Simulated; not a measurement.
# Fe2Rb2S4, r2SCAN: a self-consistent calculation at fixed positions

Program: an electronic-structure code (development build), plane waves with its own PAW datasets. The cell matches entry 1008342 of the Crystallography Open Database, at 0.990 times its volume per atom.

## Input

Lengths are in Å, energies in eV and positions fractional. Keys for the starting density, mixing and convergence are left out.

```yaml
crystal:
  lattice:
    - [3.5827653, 5.79053416, 0.0]
    - [3.5827653, -5.79053416, 0.0]
    - [2.04685589, 0.0, -5.01568204]
  atoms:
    - { symbol: Fe, position: [0.0, 0.0, 0.75], spin: 4.0 }
    - { symbol: Fe, position: [0.0, 0.0, 0.25], spin: -4.0 }
    - { symbol: Rb, position: [0.354, 0.646, 0.75] }
    - { symbol: Rb, position: [0.646, 0.354, 0.25] }
    - { symbol: S, position: [0.299, 0.079, 0.93] }
    - { symbol: S, position: [0.921, 0.701, 0.57] }
    - { symbol: S, position: [0.701, 0.921, 0.07] }
    - { symbol: S, position: [0.079, 0.299, 0.43] }
kpoints:
  mp_grid: { grid: [3, 3, 4], shift: [0.0, 0.0, 0.0] }
magnetization:
  spin_polarized: true
scf:
  occupations: { method: fermi_dirac, width: 0.0931 }
hamiltonian:
  pseudopotentials: { kind: paw }
  xc: r2scan
basis:
  ecutwfc: 500
```

## Result

- Free energy: -19159.1972 eV per cell, -2394.8997 eV per atom (its zero depends on the PAW datasets)
- Energy extrapolated to zero smearing: -19159.1969 eV per cell
- Valence electrons: 74
- k-points at the start of the run: 14
- Spin: collinear
- Total spin moment of the cell: about 0.0 μB

Electrons near each atom are the smooth valence density's integral over a sphere (radii in Å: Fe 1.40, Rb 1.40, S 1.32). The spheres may overlap, only waves up to 11 Å⁻¹ are summed, and the values aren't ionic charges. The spin moments are the program's own, from other spheres that don't overlap.

| Atom | Electrons | Spin moment, μB |
|---|---|---|
| Fe 1 | 15.84 | 3.21 |
| Fe 2 | 15.84 | -3.21 |
| Rb 3 | 7.46 | 0.00 |
| Rb 4 | 7.46 | 0.00 |
| S 5 | 5.42 | -0.03 |
| S 6 | 5.42 | -0.03 |
| S 7 | 5.42 | 0.03 |
| S 8 | 5.42 | 0.03 |

Long-wave Fourier components of the smooth valence density, as its integral over the cell times exp(-iG·r), in electrons:

| h k l | d, Å | Re | Im |
|---|---|---|---|
| 1 -1 0 | 5.790 | 28.7 | 0.00 |
| 0 1 0 | 5.757 | 25.7 | 0.00 |
| 1 0 0 | 5.757 | 25.7 | 0.00 |
| 0 1 1 | 4.602 | -2.21 | 0.00 |
| 1 0 1 | 4.602 | 2.21 | 0.00 |
| 1 -1 1 | 3.791 | -4.19 | 0.00 |
| 1 -1 -1 | 3.791 | 4.19 | 0.00 |
| 1 -2 0 | 3.337 | 30.2 | 0.00 |
| 2 -1 0 | 3.337 | 30.2 | 0.00 |
| 1 1 0 | 3.317 | 24.4 | 0.00 |
| 0 1 -1 | 3.286 | 15.2 | 0.00 |
| 1 0 -1 | 3.286 | -15.2 | 0.00 |
| 1 -2 -1 | 3.059 | 3.31 | 0.00 |
| 2 -1 1 | 3.059 | -3.31 | 0.00 |

This state isn't known to be the ground state.
